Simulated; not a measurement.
# N8Nb8Cr8, a composed functional +U: a self-consistent calculation at fixed positions

Program: an electronic-structure code (development build), plane waves with its own PAW datasets. The cell is a slab in vacuum. It was generated, and needn't be a real material.

## Input

Lengths are in Å, energies in eV and positions fractional. Keys for the starting density, mixing and convergence are left out.

```yaml
crystal:
  lattice:
    - [4.205038, 0.0, 0.0]
    - [0.026072, -7.237044, 0.0]
    - [0.0, 0.0, 23.46451005]
  atoms:
    - { symbol: "N", position: [0.754557, 0.348026, 0.36607216] }
    - { symbol: "N", position: [0.243197, 0.36124, 0.45464708] }
    - { symbol: "N", position: [0.731646, 0.336002, 0.54574528] }
    - { symbol: "N", position: [0.266286, 0.363205, 0.6377508] }
    - { symbol: "N", position: [0.244784, 0.653252, 0.36678838] }
    - { symbol: "N", position: [0.747335, 0.654229, 0.4507235] }
    - { symbol: "N", position: [0.256411, 0.652156, 0.54448195] }
    - { symbol: "N", position: [0.751464, 0.650557, 0.63704557] }
    - { symbol: Nb, position: [0.746314, 0.660712, 0.36361823] }
    - { symbol: Nb, position: [0.262078, 0.674095, 0.45620806] }
    - { symbol: Nb, position: [0.749894, 0.664628, 0.54854506] }
    - { symbol: Nb, position: [0.262477, 0.663003, 0.63410626] }
    - { symbol: Nb, position: [0.240515, 0.34381, 0.3622492] }
    - { symbol: Nb, position: [0.745544, 0.329295, 0.45800665] }
    - { symbol: Nb, position: [0.272222, 0.322359, 0.54637694] }
    - { symbol: Nb, position: [0.749155, 0.331609, 0.63249962] }
    - { symbol: Cr, position: [0.758982, 0.101868, 0.36588359] }
    - { symbol: Cr, position: [0.243188, 0.078435, 0.45412197] }
    - { symbol: Cr, position: [0.774676, 0.097088, 0.54364396] }
    - { symbol: Cr, position: [0.25971, 0.096519, 0.63627946] }
    - { symbol: Cr, position: [0.269959, 0.909594, 0.36455177] }
    - { symbol: Cr, position: [0.762447, 0.90585, 0.45571677] }
    - { symbol: Cr, position: [0.26647, 0.918706, 0.54443037] }
    - { symbol: Cr, position: [0.750664, 0.919974, 0.63490113] }
kpoints:
  mp_grid: { grid: [4, 3, 1], shift: [0.5, 0.5, 0.0] }
magnetization:
  spin_polarized: false
scf:
  occupations: { method: fermi_dirac }
  lower_state_search: "off"
hamiltonian:
  pseudopotentials: { kind: paw }
  xc: { exchange: r2scan, correlation: pbesol }
  hubbard:
    projectors: all-electron-ortho-atomic
    sites: [{ species: Cr, l: d, u_eff: 2.3 }]
efield:
  axis: 3
  dipole_correction: true
basis:
  ecutwfc: 500
```

## Result

- Free energy: -66729.8737 eV per cell, -2780.4114 eV per atom (its zero depends on the PAW datasets)
- Energy extrapolated to zero smearing: -66729.6537 eV per cell
- Valence electrons: 256
- k-points at the start of the run: 6
- Spin: not polarised

Electrons near each atom are the smooth valence density's integral over a sphere (radii in Å: N 1.02, Nb 1.40, Cr 1.40). The spheres may overlap, only waves up to 11 Å⁻¹ are summed, and the values aren't ionic charges.

| Atom | Electrons |
|---|---|
| N 1 | 5.24 |
| N 2 | 5.20 |
| N 3 | 5.50 |
| N 4 | 5.16 |
| N 5 | 5.21 |
| N 6 | 5.31 |
| N 7 | 5.29 |
| N 8 | 5.16 |
| Nb 9 | 11.65 |
| Nb 10 | 11.97 |
| Nb 11 | 11.84 |
| Nb 12 | 11.65 |
| Nb 13 | 11.56 |
| Nb 14 | 11.89 |
| Nb 15 | 12.01 |
| Nb 16 | 11.73 |
| Cr 17 | 14.01 |
| Cr 18 | 13.98 |
| Cr 19 | 14.56 |
| Cr 20 | 13.82 |
| Cr 21 | 13.86 |
| Cr 22 | 14.28 |
| Cr 23 | 14.09 |
| Cr 24 | 13.73 |

Eigenvalues of the Hubbard occupation matrices (for one spin):

- Cr 17 3d: 0.35 0.40 0.52 0.58 0.66
- Cr 18 3d: 0.33 0.35 0.59 0.63 0.67
- Cr 19 3d: 0.34 0.41 0.57 0.59 0.68
- Cr 20 3d: 0.28 0.33 0.58 0.64 0.69
- Cr 21 3d: 0.31 0.36 0.57 0.61 0.66
- Cr 22 3d: 0.34 0.39 0.57 0.60 0.67
- Cr 23 3d: 0.34 0.37 0.59 0.61 0.67
- Cr 24 3d: 0.32 0.33 0.60 0.63 0.64

Long-wave Fourier components of the smooth valence density, as the integral over the cell of the density times exp(-iG·r), in electrons:

| h k l | d, Å | Re | Im |
|---|---|---|---|
| 0 0 1 | 23.465 | -205 | 0.25 |
| 0 0 2 | 11.732 | 88.3 | -0.73 |
| 0 0 3 | 7.822 | 19.8 | 1.20 |
| 0 1 0 | 7.237 | 20.6 | -1.90 |
| 0 1 1 | 6.916 | -15.9 | 2.03 |
| 0 1 -1 | 6.916 | -18.4 | 0.74 |
| 0 1 2 | 6.160 | 6.90 | -0.73 |
| 0 1 -2 | 6.160 | 11.3 | 0.22 |
| 0 0 4 | 5.866 | -60.2 | -1.20 |
| 0 1 3 | 5.312 | 1.47 | -1.07 |
| 0 1 -3 | 5.312 | -3.87 | -0.07 |
| 0 0 5 | 4.693 | 30.6 | 0.56 |
| 0 1 4 | 4.557 | -5.18 | 1.85 |
| 0 1 -4 | 4.557 | 0.19 | -0.97 |

This state isn't known to be the ground state. Spin polarisation was switched off, and a magnetic state may lie much lower.
